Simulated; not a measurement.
# Dy2Pd6B2, r2SCAN +U: a self-consistent calculation at fixed positions

Program: an electronic-structure code (development build), plane waves with its own PAW datasets. The cell matches entry 1511090 of the Crystallography Open Database, at 1.028 times its volume per atom.

## Input

Lengths are in Å, energies in eV and positions fractional. Keys for the starting density, mixing and convergence are left out.

```yaml
crystal:
  lattice:
    - [4.17038582, 4.17038582, 0.0]
    - [4.17038582, -4.17038582, 0.0]
    - [0.0, 0.0, 4.17038582]
  atoms:
    - { symbol: Dy, position: [0.0, 0.0, 0.0], spin: 5.0 }
    - { symbol: Dy, position: [0.5, 0.5, 0.0], spin: -5.0 }
    - { symbol: Pd, position: [0.25, 0.75, 0.5], spin: 1.0 }
    - { symbol: Pd, position: [0.75, 0.25, 0.5], spin: -1.0 }
    - { symbol: Pd, position: [0.25, 0.25, 0.5], spin: 1.0 }
    - { symbol: Pd, position: [0.75, 0.75, 0.5], spin: -1.0 }
    - { symbol: Pd, position: [0.0, 0.5, 0.0], spin: 1.0 }
    - { symbol: Pd, position: [0.5, 0.0, 0.0], spin: -1.0 }
    - { symbol: B, position: [0.0, 0.5, 0.5] }
    - { symbol: B, position: [0.5, 0.0, 0.5] }
kpoints:
  mp_grid: { grid: [3, 3, 4], shift: [0.5, 0.5, 0.0] }
magnetization:
  spin_polarized: true
scf:
  occupations: { method: fermi_dirac }
hamiltonian:
  pseudopotentials: { kind: paw }
  xc: r2scan
  hubbard:
    projectors: all-electron-ortho-atomic
    sites: [{ species: Dy, l: f, u: 8.27, j: 0.54 }]
basis:
  ecutwfc: 500
```

## Result

- Free energy: -63469.4306 eV per cell, -6346.9431 eV per atom (its zero depends on the PAW datasets)
- Energy extrapolated to zero smearing: -63469.3539 eV per cell
- Valence electrons: 154
- k-points at the start of the run: 12
- Spin: collinear
- Total spin moment of the cell: about 0.0 μB

Electrons near each atom are the smooth valence density's integral over a sphere (radii in Å: Dy 1.40, Pd 1.40, B 1.15). The spheres may overlap, only waves up to 11 Å⁻¹ are summed, and the values aren't ionic charges. The spin moments are the program's own, from other spheres that don't overlap.

| Atom | Electrons | Spin moment, μB |
|---|---|---|
| Dy 1 | 17.76 | 5.07 |
| Dy 2 | 17.76 | -5.07 |
| Pd 3 | 17.69 | 0.00 |
| Pd 4 | 17.69 | 0.00 |
| Pd 5 | 17.69 | 0.00 |
| Pd 6 | 17.69 | 0.00 |
| Pd 7 | 17.69 | 0.00 |
| Pd 8 | 17.69 | 0.00 |
| B 9 | 3.39 | 0.00 |
| B 10 | 3.39 | 0.00 |

Long-wave Fourier components of the smooth valence density, as its integral over the cell times exp(-iG·r), in electrons:

| h k l | d, Å | Re | Im |
|---|---|---|---|
| 0 0 1 | 4.170 | -2.15 | 0.00 |
| 1 1 0 | 4.170 | -2.19 | 0.00 |
| 1 -1 0 | 4.170 | -2.19 | 0.00 |
| 0 2 0 | 2.949 | 4.15 | 0.00 |
| 1 1 1 | 2.949 | 4.14 | 0.00 |
| 1 1 -1 | 2.949 | 4.14 | 0.00 |
| 1 -1 1 | 2.949 | 4.14 | 0.00 |
| 1 -1 -1 | 2.949 | 4.14 | 0.00 |
| 2 0 0 | 2.949 | 4.11 | 0.00 |
| 0 2 1 | 2.408 | 75.6 | 0.00 |
| 0 2 -1 | 2.408 | 75.6 | 0.00 |
| 2 0 1 | 2.408 | 75.5 | 0.00 |
| 2 0 -1 | 2.408 | 75.5 | 0.00 |
| 0 0 2 | 2.085 | 66.0 | 0.00 |

This state isn't known to be the ground state. An open f shell has many self-consistent states, and a run often ends in a higher one.
